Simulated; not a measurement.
# Rb3Pd3In2, LDA: a self-consistent calculation at fixed positions

Program: an electronic-structure code (development build), plane waves with its own PAW datasets. The cell is a known structure type with other elements put in, then strained and with its atoms displaced. It was generated, and needn't be a real material.

## Input

Lengths are in Å, energies in eV and positions fractional. Keys for the starting density, mixing and convergence are left out.

```yaml
crystal:
  lattice:
    - [3.209572, 5.509714, -0.065126]
    - [-3.155975, 5.47877, -0.00049]
    - [-3.246372, 1.773428, 7.187548]
  atoms:
    - { symbol: Rb, position: [0.493948, 0.037238, 0.488014] }
    - { symbol: Rb, position: [0.047557, 0.876816, 0.252368] }
    - { symbol: Rb, position: [0.870148, 0.145365, 0.744917] }
    - { symbol: Pd, position: [0.516047, 0.52974, 0.006636] }
    - { symbol: Pd, position: [0.023933, 0.42821, 0.007812] }
    - { symbol: Pd, position: [0.483447, 0.977726, 0.986671] }
    - { symbol: In, position: [0.251242, 0.498515, 0.697655] }
    - { symbol: In, position: [0.818712, 0.459999, 0.2748] }
kpoints:
  mp_grid: { grid: [4, 4, 3], shift: [0.0, 0.5, 0.5] }
magnetization:
  spin_polarized: false
scf:
  occupations: { method: fermi_dirac }
  lower_state_search: "off"
hamiltonian:
  pseudopotentials: { kind: paw }
  xc: lda
basis:
  ecutwfc: 420
```

## Result

- Free energy: -40959.4694 eV per cell, -5119.9337 eV per atom (its zero depends on the PAW datasets)
- Energy extrapolated to zero smearing: -40959.3949 eV per cell
- Valence electrons: 107
- k-points at the start of the run: 24
- Spin: not polarised

Electrons near each atom are the smooth valence density's integral over a sphere (radii in Å: Rb 1.40, Pd 1.40, In 1.40). The spheres may overlap, only waves up to 11 Å⁻¹ are summed, and the values aren't ionic charges.

| Atom | Electrons |
|---|---|
| Rb 1 | 7.44 |
| Rb 2 | 7.49 |
| Rb 3 | 7.47 |
| Pd 4 | 17.12 |
| Pd 5 | 17.13 |
| Pd 6 | 17.14 |
| In 7 | 11.44 |
| In 8 | 11.57 |

Long-wave Fourier components of the smooth valence density, as its integral over the cell times exp(-iG·r), in electrons:

| h k l | d, Å | Re | Im |
|---|---|---|---|
| 0 0 1 | 7.165 | 36.5 | -1.18 |
| 1 1 0 | 5.338 | -11.0 | -8.97 |
| 0 1 1 | 5.329 | -8.65 | 1.92 |
| 1 0 0 | 5.326 | -6.90 | -0.74 |
| 1 0 -1 | 4.965 | -22.3 | 6.74 |
| 1 1 1 | 4.869 | -24.5 | -13.6 |
| 0 1 0 | 4.862 | -19.1 | -6.44 |
| 1 1 -1 | 3.864 | 6.45 | -15.4 |
| 0 1 2 | 3.861 | 0.92 | 8.11 |
| 1 0 1 | 3.809 | 2.05 | -6.36 |
| 0 0 2 | 3.582 | 19.0 | -2.29 |
| 1 0 -2 | 3.433 | -21.4 | -2.88 |
| 1 1 2 | 3.366 | -16.9 | -13.1 |
| 0 1 -1 | 3.365 | -16.7 | -1.33 |

This state isn't known to be the ground state.
